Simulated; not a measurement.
# HGe2, PBE: a self-consistent calculation at fixed positions

Program: an electronic-structure code (development build), plane waves with its own PAW datasets. The cell is a known structure type with other elements put in, then strained and with its atoms displaced. It was generated, and needn't be a real material.

## Input

Lengths are in Å, energies in eV and positions fractional. Keys for the starting density, mixing and convergence are left out.

```yaml
crystal:
  lattice:
    - [-9.0e-06, 3.108358, 3.5e-05]
    - [3.108435, -9.0e-06, -7.4e-05]
    - [1.554312, 1.554127, -4.175928]
  atoms:
    - { symbol: H, position: [0.016335, 0.025266, 0.929921] }
    - { symbol: Ge, position: [0.239945, 0.36675, 0.32113] }
    - { symbol: Ge, position: [0.635207, 0.698042, 0.657705] }
kpoints:
  mp_grid: { grid: [6, 6, 4], shift: [0.0, 0.0, 0.5] }
magnetization:
  spin_polarized: false
scf:
  occupations: { method: fermi_dirac, width: 0.0155 }
  lower_state_search: "off"
hamiltonian:
  pseudopotentials: { kind: paw }
  xc: pbe
basis:
  ecutwfc: 420
```

## Result

- Free energy: -8603.5944 eV per cell, -2867.8648 eV per atom (its zero depends on the PAW datasets)
- Energy extrapolated to zero smearing: -8603.5941 eV per cell
- Valence electrons: 29
- k-points at the start of the run: 72
- Spin: not polarised

Electrons near each atom are the smooth valence density's integral over a sphere (radii in Å: H 0.66, Ge 1.40). The spheres may overlap, only waves up to 11 Å⁻¹ are summed, and the values aren't ionic charges.

| Atom | Electrons |
|---|---|
| H 1 | 0.52 |
| Ge 2 | 12.94 |
| Ge 3 | 12.95 |

Long-wave Fourier components of the smooth valence density, as its integral over the cell times exp(-iG·r), in electrons:

| h k l | d, Å | Re | Im |
|---|---|---|---|
| 0 0 1 | 4.176 | -10.3 | -0.40 |
| 0 1 1 | 2.913 | -8.82 | 1.48 |
| 1 0 0 | 2.913 | -5.01 | -2.39 |
| 0 1 0 | 2.913 | -8.74 | 1.83 |
| 1 0 1 | 2.913 | -10.7 | -5.37 |
| 1 -1 0 | 2.198 | 13.2 | 8.64 |
| 1 1 1 | 2.198 | 15.3 | 3.96 |
| 0 0 2 | 2.088 | -7.34 | -0.69 |
| 0 1 2 | 2.074 | 15.2 | -0.76 |
| 1 0 -1 | 2.074 | 14.3 | 4.47 |
| 1 0 2 | 2.074 | 13.0 | 7.65 |
| 0 1 -1 | 2.074 | 14.8 | -4.22 |
| 1 -1 -1 | 1.945 | -7.67 | -4.84 |
| 1 1 2 | 1.945 | -3.86 | -1.17 |

This state isn't known to be the ground state.
